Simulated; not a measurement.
# NiF6Rh, a composed functional: a self-consistent calculation at fixed positions

Program: an electronic-structure code (development build), plane waves with its own PAW datasets. The cell is a known structure type with other elements put in, then strained and with its atoms displaced. It was generated, and needn't be a real material.

## Input

Lengths are in Å, energies in eV and positions fractional. Keys for the starting density, mixing and convergence are left out.

```yaml
crystal:
  lattice:
    - [4.761814, 0.037381, -0.036609]
    - [-2.348534, 4.000914, 0.147426]
    - [-2.403977, 1.459084, 4.437736]
  atoms:
    - { symbol: Ni, position: [0.491711, 0.502073, 0.494775] }
    - { symbol: F, position: [0.243348, 0.122181, 0.751187] }
    - { symbol: F, position: [0.879888, 0.375255, 0.754345] }
    - { symbol: F, position: [0.618723, 0.751071, 0.746731] }
    - { symbol: F, position: [0.767751, 0.887828, 0.253478] }
    - { symbol: F, position: [0.115232, 0.635393, 0.242654] }
    - { symbol: F, position: [0.371368, 0.23708, 0.253204] }
    - { symbol: Rh, position: [0.987803, 0.996241, 0.003732] }
kpoints:
  mp_grid: { grid: [5, 5, 4], shift: [0.5, 0.5, 0.0] }
magnetization:
  spin_polarized: false
scf:
  occupations: { method: gaussian, width: 0.1086 }
  lower_state_search: "off"
hamiltonian:
  pseudopotentials: { kind: paw }
  xc: { exchange: { b88: 0.6, rpw86: 0.4 }, correlation: pbesol }
basis:
  ecutwfc: 420
```

## Result

- Free energy: -17174.1876 eV per cell, -2146.7734 eV per atom (its zero depends on the PAW datasets)
- Energy extrapolated to zero smearing: -17174.1523 eV per cell
- Valence electrons: 77
- k-points at the start of the run: 51
- Spin: not polarised

Electrons near each atom are the smooth valence density's integral over a sphere (radii in Å: Ni 1.38, F 0.96, Rh 1.40). The spheres may overlap, only waves up to 11 Å⁻¹ are summed, and the values aren't ionic charges.

| Atom | Electrons |
|---|---|
| Ni 1 | 18.69 |
| F 2 | 6.79 |
| F 3 | 6.86 |
| F 4 | 6.78 |
| F 5 | 6.85 |
| F 6 | 6.90 |
| F 7 | 6.78 |
| Rh 8 | 18.37 |

Long-wave Fourier components of the smooth valence density, as its integral over the cell times exp(-iG·r), in electrons:

| h k l | d, Å | Re | Im |
|---|---|---|---|
| 0 0 1 | 4.369 | -2.07 | -0.77 |
| 1 0 0 | 3.956 | -1.17 | 0.00 |
| 1 -1 -1 | 3.934 | -1.45 | 0.33 |
| 0 1 0 | 3.771 | -1.24 | 0.48 |
| 0 1 1 | 3.524 | 30.2 | -0.70 |
| 1 0 -1 | 3.462 | 30.5 | 1.97 |
| 1 -1 0 | 3.385 | 30.0 | 0.88 |
| 1 -1 -2 | 2.611 | 17.5 | 1.07 |
| 1 0 1 | 2.590 | 18.2 | 0.68 |
| 0 1 -1 | 2.462 | 16.6 | 0.62 |
| 2 -1 -1 | 2.380 | 6.56 | 2.12 |
| 1 1 0 | 2.349 | 7.47 | 1.21 |
| 1 -2 -1 | 2.316 | 6.68 | 0.71 |
| 0 1 2 | 2.262 | -3.65 | -0.50 |

This state isn't known to be the ground state.
